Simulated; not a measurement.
# Ni4Mg4La4, LDA: a self-consistent calculation at fixed positions

Program: an electronic-structure code (development build), plane waves with its own PAW datasets. The cell is a known structure type with other elements put in, then strained and with its atoms displaced. It was generated, and needn't be a real material.

## Input

Lengths are in Å, energies in eV and positions fractional. Keys for the starting density, mixing and convergence are left out.

```yaml
crystal:
  lattice:
    - [6.954428, 0.016124, -0.037658]
    - [0.009295, 4.034825, -0.074271]
    - [-0.045374, -0.15524, 8.948235]
  atoms:
    - { symbol: Ni, position: [0.264136, 0.261374, 0.387491], spin: 2.0 }
    - { symbol: Ni, position: [0.241113, 0.726722, 0.84765], spin: 2.0 }
    - { symbol: Ni, position: [0.757731, 0.222474, 0.137133], spin: 2.0 }
    - { symbol: Ni, position: [0.738051, 0.771302, 0.68266], spin: 2.0 }
    - { symbol: Mg, position: [0.1578, 0.306552, 0.049315] }
    - { symbol: Mg, position: [0.390904, 0.713888, 0.557896] }
    - { symbol: Mg, position: [0.662206, 0.209546, 0.461132] }
    - { symbol: Mg, position: [0.901125, 0.745385, 0.933929] }
    - { symbol: La, position: [0.040661, 0.328492, 0.696427] }
    - { symbol: La, position: [0.519217, 0.761637, 0.180837] }
    - { symbol: La, position: [0.477705, 0.21743, 0.803803] }
    - { symbol: La, position: [0.954874, 0.698827, 0.290565] }
kpoints:
  mp_grid: { grid: [3, 5, 2], shift: [0.0, 0.5, 0.5] }
magnetization:
  spin_polarized: true
scf:
  occupations: { method: fermi_dirac }
hamiltonian:
  pseudopotentials: { kind: paw }
  xc: lda
basis:
  ecutwfc: 420
```

## Result

- Free energy: -55005.1268 eV per cell, -4583.7606 eV per atom (its zero depends on the PAW datasets)
- Energy extrapolated to zero smearing: -55004.9881 eV per cell
- Valence electrons: 156
- k-points at the start of the run: 15
- Spin: collinear, with every site's spin moment under 0.01 μB

Electrons near each atom are the smooth valence density's integral over a sphere (radii in Å: Ni 1.38, Mg 1.40, La 1.40). The spheres may overlap, only waves up to 11 Å⁻¹ are summed, and the values aren't ionic charges.

| Atom | Electrons |
|---|---|
| Ni 1 | 17.42 |
| Ni 2 | 17.97 |
| Ni 3 | 17.77 |
| Ni 4 | 17.62 |
| Mg 5 | 9.14 |
| Mg 6 | 9.20 |
| Mg 7 | 9.05 |
| Mg 8 | 9.24 |
| La 9 | 8.47 |
| La 10 | 8.39 |
| La 11 | 8.48 |
| La 12 | 8.38 |

Long-wave Fourier components of the smooth valence density, as its integral over the cell times exp(-iG·r), in electrons:

| h k l | d, Å | Re | Im |
|---|---|---|---|
| 0 0 1 | 8.944 | 2.25 | 7.76 |
| 1 0 0 | 6.954 | -0.93 | -0.25 |
| 1 0 -1 | 5.518 | 8.58 | 3.10 |
| 1 0 1 | 5.463 | 20.0 | 2.46 |
| 0 0 2 | 4.472 | -10.7 | 0.89 |
| 0 1 0 | 4.033 | -4.61 | 1.01 |
| 1 0 -2 | 3.779 | -42.0 | -13.6 |
| 1 0 2 | 3.744 | 39.4 | -5.73 |
| 0 1 -1 | 3.727 | 35.9 | 7.09 |
| 0 1 1 | 3.628 | -37.7 | 3.67 |
| 1 1 0 | 3.495 | -9.94 | 13.5 |
| 1 -1 0 | 3.482 | -3.19 | 11.6 |
| 2 0 0 | 3.477 | -42.0 | 1.50 |
| 1 1 -1 | 3.296 | 14.7 | 6.36 |

This state isn't known to be the ground state.
